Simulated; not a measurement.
# CoMn, PBE: a self-consistent calculation at fixed positions

Program: an electronic-structure code (development build), plane waves with its own PAW datasets. The cell is a known structure type with other elements put in, at an estimated volume. It was generated, and needn't be a real material.

## Input

Lengths are in Å, energies in eV and positions fractional. Keys for the starting density, mixing and convergence are left out.

```yaml
crystal:
  lattice:
    - [3.68774853, 1.84387426, 1.84387426]
    - [1.84387426, 3.68774853, 1.84387426]
    - [1.84387426, 1.84387426, 3.68774853]
  atoms:
    - { symbol: Co, position: [0.0, 0.0, 0.0], spin: 2.97, spin_axis: [0.43517, 0.32453, 0.83982] }
    - { symbol: Mn, position: [0.5, 0.5, 0.5], spin: 4.45, spin_axis: [-0.54363, 0.11992, 0.83072] }
kpoints:
  mp_grid: { grid: [8, 8, 8], shift: [0.5, 0.5, 0.5] }
magnetization:
  noncollinear: true
  spin_orbit: false
scf:
  occupations: { method: fermi_dirac, width: 0.1308 }
hamiltonian:
  pseudopotentials: { kind: paw }
  xc: pbe
basis:
  ecutwfc: 420
```

## Result

The moments were held by a constraint that the input above leaves out: spin_locking {"lock_directions": true}.

- Free energy: -9024.5615 eV per cell, -4512.2807 eV per atom (its zero depends on the PAW datasets)
- Energy extrapolated to zero smearing: -9024.4563 eV per cell
- Valence electrons: 32
- k-points at the start of the run: 60
- Spin: spinor wavefunctions
- Total spin moment of the cell: about (-0.6, 0.7, 2.9) μB

Electrons near each atom are the smooth valence density's integral over a sphere (radii in Å: Co 1.39, Mn 1.40). The spheres may overlap, only waves up to 11 Å⁻¹ are summed, and the values aren't ionic charges. The spin moments are the program's own, under a smooth weight round each atom that overlaps its neighbours', so an atom can show some of a neighbour's spin and they needn't add up to the total.

| Atom | Electrons | Spin moment (x, y, z), μB |
|---|---|---|
| Co 1 | 16.69 | 0.56, 0.44, 1.15 |
| Mn 2 | 14.68 | -1.05, 0.24, 1.62 |

Long-wave Fourier components of the smooth valence density, as its integral over the cell times exp(-iG·r), in electrons:

| h k l | d, Å | Re | Im |
|---|---|---|---|
| 1 1 1 | 4.258 | 2.15 | 0.00 |
| 0 0 1 | 2.224 | 2.14 | 0.00 |
| 1 0 0 | 2.224 | 2.14 | 0.00 |
| 0 1 0 | 2.224 | 2.14 | 0.00 |
| 1 0 1 | 2.129 | 17.9 | 0.00 |
| 0 1 1 | 2.129 | 17.9 | 0.00 |
| 1 1 0 | 2.129 | 17.9 | 0.00 |
| 2 2 2 | 2.129 | 17.9 | 0.00 |
| 1 1 2 | 1.844 | 15.7 | 0.00 |
| 2 1 1 | 1.844 | 15.7 | 0.00 |
| 1 2 1 | 1.844 | 15.7 | 0.00 |
| 2 1 2 | 1.692 | 1.95 | 0.00 |
| 2 2 1 | 1.692 | 1.95 | 0.00 |
| 1 2 2 | 1.692 | 1.95 | 0.00 |
